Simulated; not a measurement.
# Ge4Os2Tb2, a composed functional: a self-consistent calculation at fixed positions

Program: an electronic-structure code (development build), plane waves with its own PAW datasets. The cell is a known structure type with other elements put in, then strained and with its atoms displaced. It was generated, and needn't be a real material.

## Input

Lengths are in Å, energies in eV and positions fractional. Keys for the starting density, mixing and convergence are left out.

```yaml
crystal:
  lattice:
    - [4.179481, 0.002735, 0.055787]
    - [2.084295, -8.325321, 0.113986]
    - [-0.054743, 0.042429, -4.06954]
  atoms:
    - { symbol: Ge, position: [0.452848, 0.099737, 0.755744] }
    - { symbol: Ge, position: [0.542355, 0.903488, 0.238542] }
    - { symbol: Ge, position: [0.750581, 0.500267, 0.747727] }
    - { symbol: Ge, position: [0.256891, 0.492188, 0.246305] }
    - { symbol: Os, position: [0.323397, 0.367736, 0.75092] }
    - { symbol: Os, position: [0.674633, 0.635001, 0.246126] }
    - { symbol: Tb, position: [0.097089, 0.790756, 0.751425] }
    - { symbol: Tb, position: [0.899823, 0.209915, 0.256228] }
kpoints:
  mp_grid: { grid: [5, 2, 5], shift: [0.0, 0.0, 0.5] }
magnetization:
  spin_polarized: false
scf:
  occupations: { method: fermi_dirac }
  lower_state_search: "off"
hamiltonian:
  pseudopotentials: { kind: paw }
  xc: { exchange: { pbe: 0.11, rpw86: 0.89 }, correlation: lda }
basis:
  ecutwfc: 420
```

## Result

- Free energy: -60656.0886 eV per cell, -7582.0111 eV per atom (its zero depends on the PAW datasets)
- Energy extrapolated to zero smearing: -60655.8129 eV per cell
- Valence electrons: 126
- k-points at the start of the run: 26
- Spin: not polarised

Electrons near each atom are the smooth valence density's integral over a sphere (radii in Å: Ge 1.40, Os 1.40, Tb 1.40). The spheres may overlap, only waves up to 11 Å⁻¹ are summed, and the values aren't ionic charges.

| Atom | Electrons |
|---|---|
| Ge 1 | 13.48 |
| Ge 2 | 13.47 |
| Ge 3 | 13.99 |
| Ge 4 | 14.02 |
| Os 5 | 15.63 |
| Os 6 | 15.53 |
| Tb 7 | 16.97 |
| Tb 8 | 16.99 |

Long-wave Fourier components of the smooth valence density, as its integral over the cell times exp(-iG·r), in electrons:

| h k l | d, Å | Re | Im |
|---|---|---|---|
| 0 1 0 | 8.325 | -15.8 | -0.69 |
| 0 2 0 | 4.163 | 2.48 | 1.07 |
| 0 0 1 | 4.068 | 1.24 | 0.03 |
| 1 0 0 | 4.054 | -9.60 | -0.16 |
| 1 1 0 | 4.051 | -8.22 | 0.08 |
| 0 1 -1 | 3.685 | -1.94 | 1.20 |
| 0 1 1 | 3.625 | 3.01 | 0.77 |
| 1 -1 0 | 3.341 | -1.24 | -0.18 |
| 1 2 0 | 3.335 | -3.02 | -0.20 |
| 0 2 -1 | 2.940 | 10.7 | 0.41 |
| 1 1 -1 | 2.916 | 17.1 | 0.56 |
| 1 0 -1 | 2.902 | -16.6 | -1.20 |
| 0 2 1 | 2.880 | -8.90 | 0.47 |
| 1 0 1 | 2.842 | 13.4 | 0.28 |

This state isn't known to be the ground state.
